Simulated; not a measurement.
# Zr8C4S4, r2SCAN: a self-consistent calculation at fixed positions

Program: an electronic-structure code (development build), plane waves with its own PAW datasets. The cell is a slab in vacuum. It was generated, and needn't be a real material.

## Input

Lengths are in Å, energies in eV and positions fractional. Keys for the starting density, mixing and convergence are left out.

```yaml
crystal:
  lattice:
    - [12.550688, 0.0, 0.0]
    - [0.564191, 3.295986, 0.0]
    - [0.0, 0.0, 16.421991]
  atoms:
    - { symbol: Zr, position: [0.159679, 0.71318, 0.15351] }
    - { symbol: Zr, position: [0.210906, 0.180403, 0.330495] }
    - { symbol: Zr, position: [0.646058, 0.996175, 0.128] }
    - { symbol: Zr, position: [0.696703, 0.398233, 0.300298] }
    - { symbol: Zr, position: [0.443442, 0.568312, 0.104684] }
    - { symbol: Zr, position: [0.495759, 0.048211, 0.28975] }
    - { symbol: Zr, position: [0.933181, 0.877081, 0.074497] }
    - { symbol: Zr, position: [0.98337, 0.314276, 0.249903] }
    - { symbol: C, position: [0.046219, 0.303856, 0.110488] }
    - { symbol: C, position: [0.103176, 0.672316, 0.291228] }
    - { symbol: C, position: [0.510979, 0.112379, 0.026791] }
    - { symbol: C, position: [0.559824, 0.510239, 0.212917] }
    - { symbol: S, position: [0.253469, 0.7221, 0.015109] }
    - { symbol: S, position: [0.320044, 0.133862, 0.189041] }
    - { symbol: S, position: [0.764719, 0.426059, 0.044249] }
    - { symbol: S, position: [0.823839, 0.846053, 0.212616] }
kpoints:
  mp_grid: { grid: [2, 6, 1], shift: [0.0, 0.5, 0.0] }
magnetization:
  spin_polarized: false
scf:
  occupations: { method: fermi_dirac }
  lower_state_search: "off"
hamiltonian:
  pseudopotentials: { kind: paw }
  xc: r2scan
basis:
  ecutwfc: 500
```

## Result

- Free energy: -38197.1671 eV per cell, -2387.3229 eV per atom (its zero depends on the PAW datasets)
- Energy extrapolated to zero smearing: -38196.9582 eV per cell
- Valence electrons: 136
- k-points at the start of the run: 6
- Spin: not polarised

Electrons near each atom are the smooth valence density's integral over a sphere (radii in Å: Zr 1.40, C 1.06, S 1.32). The spheres may overlap, only waves up to 11 Å⁻¹ are summed, and the values aren't ionic charges.

| Atom | Electrons |
|---|---|
| Zr 1 | 10.20 |
| Zr 2 | 10.11 |
| Zr 3 | 10.17 |
| Zr 4 | 10.08 |
| Zr 5 | 10.30 |
| Zr 6 | 10.10 |
| Zr 7 | 10.05 |
| Zr 8 | 10.18 |
| C 9 | 3.83 |
| C 10 | 3.89 |
| C 11 | 3.51 |
| C 12 | 3.96 |
| S 13 | 5.14 |
| S 14 | 5.59 |
| S 15 | 5.45 |
| S 16 | 5.61 |

Long-wave Fourier components of the smooth valence density, as the integral over the cell of the density times exp(-iG·r), in electrons:

| h k l | d, Å | Re | Im |
|---|---|---|---|
| 0 0 1 | 16.422 | 44.2 | -98.5 |
| 1 0 0 | 12.371 | -2.50 | -1.20 |
| 1 0 1 | 9.881 | -1.06 | 4.00 |
| 1 0 -1 | 9.881 | 0.12 | 2.11 |
| 0 0 2 | 8.211 | -30.8 | -34.0 |
| 1 0 2 | 6.841 | 3.08 | -0.97 |
| 1 0 -2 | 6.841 | -5.27 | 1.43 |
| 2 0 0 | 6.185 | 4.62 | -12.7 |
| 2 0 1 | 5.788 | -7.62 | 0.33 |
| 2 0 -1 | 5.788 | 19.7 | 10.4 |
| 0 0 3 | 5.474 | 6.89 | -2.77 |
| 1 0 3 | 5.006 | -3.55 | 1.43 |
| 1 0 -3 | 5.006 | -1.32 | -1.59 |
| 2 0 2 | 4.941 | 1.28 | 2.24 |

This state isn't known to be the ground state.
